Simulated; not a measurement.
# PbS4Cd, PBEsol: a self-consistent calculation at fixed positions

Program: an electronic-structure code (development build), plane waves with its own PAW datasets. The cell is a known structure type with other elements put in, then strained and with its atoms displaced. It was generated, and needn't be a real material.

## Input

Lengths are in Å, energies in eV and positions fractional. Keys for the starting density, mixing and convergence are left out.

```yaml
crystal:
  lattice:
    - [0.00608, 0.028785, 4.352272]
    - [5.755202, -5.739598, 2.146037]
    - [5.788097, 5.778573, -2.129918]
  atoms:
    - { symbol: Pb, position: [0.001673, 0.933208, 0.995715] }
    - { symbol: S, position: [0.423232, 0.03276, 0.302973] }
    - { symbol: S, position: [0.536077, 0.287096, 0.992734] }
    - { symbol: S, position: [0.189761, 0.939935, 0.707556] }
    - { symbol: S, position: [0.866101, 0.675206, 0.017792] }
    - { symbol: Cd, position: [0.742633, 0.502739, 0.493941] }
kpoints:
  mp_grid: { grid: [5, 3, 3], shift: [0.0, 0.0, 0.5] }
magnetization:
  spin_polarized: false
scf:
  occupations: { method: fermi_dirac }
  lower_state_search: "off"
hamiltonian:
  pseudopotentials: { kind: paw }
  xc: pbesol
basis:
  ecutwfc: 420
```

## Result

- Free energy: -23470.1327 eV per cell, -3911.6888 eV per atom (its zero depends on the PAW datasets)
- Energy extrapolated to zero smearing: -23469.8833 eV per cell
- Valence electrons: 58
- k-points at the start of the run: 23
- Spin: not polarised

Electrons near each atom are the smooth valence density's integral over a sphere (radii in Å: Pb 1.40, S 1.32, Cd 1.40). The spheres may overlap, only waves up to 11 Å⁻¹ are summed, and the values aren't ionic charges.

| Atom | Electrons |
|---|---|
| Pb 1 | 11.86 |
| S 2 | 4.78 |
| S 3 | 4.75 |
| S 4 | 4.85 |
| S 5 | 5.01 |
| Cd 6 | 18.47 |

Long-wave Fourier components of the smooth valence density, as its integral over the cell times exp(-iG·r), in electrons:

| h k l | d, Å | Re | Im |
|---|---|---|---|
| 0 0 1 | 8.191 | 1.43 | -0.62 |
| 0 1 0 | 8.136 | -0.63 | 5.86 |
| 0 1 -1 | 5.773 | 24.0 | 2.75 |
| 0 1 1 | 5.771 | 19.8 | 4.78 |
| 0 0 2 | 4.095 | 26.3 | 1.63 |
| 1 0 0 | 4.090 | 5.79 | 14.1 |
| 1 1 0 | 4.076 | 6.10 | -11.4 |
| 1 0 -1 | 4.069 | 7.17 | -15.0 |
| 0 2 0 | 4.068 | 22.5 | 6.13 |
| 1 1 -1 | 4.055 | 5.81 | 18.3 |
| 0 1 -2 | 3.659 | -16.3 | 3.02 |
| 0 1 2 | 3.658 | -12.7 | 3.00 |
| 0 2 -1 | 3.644 | -11.8 | 6.50 |
| 0 2 1 | 3.643 | -19.7 | 4.78 |

This state isn't known to be the ground state.
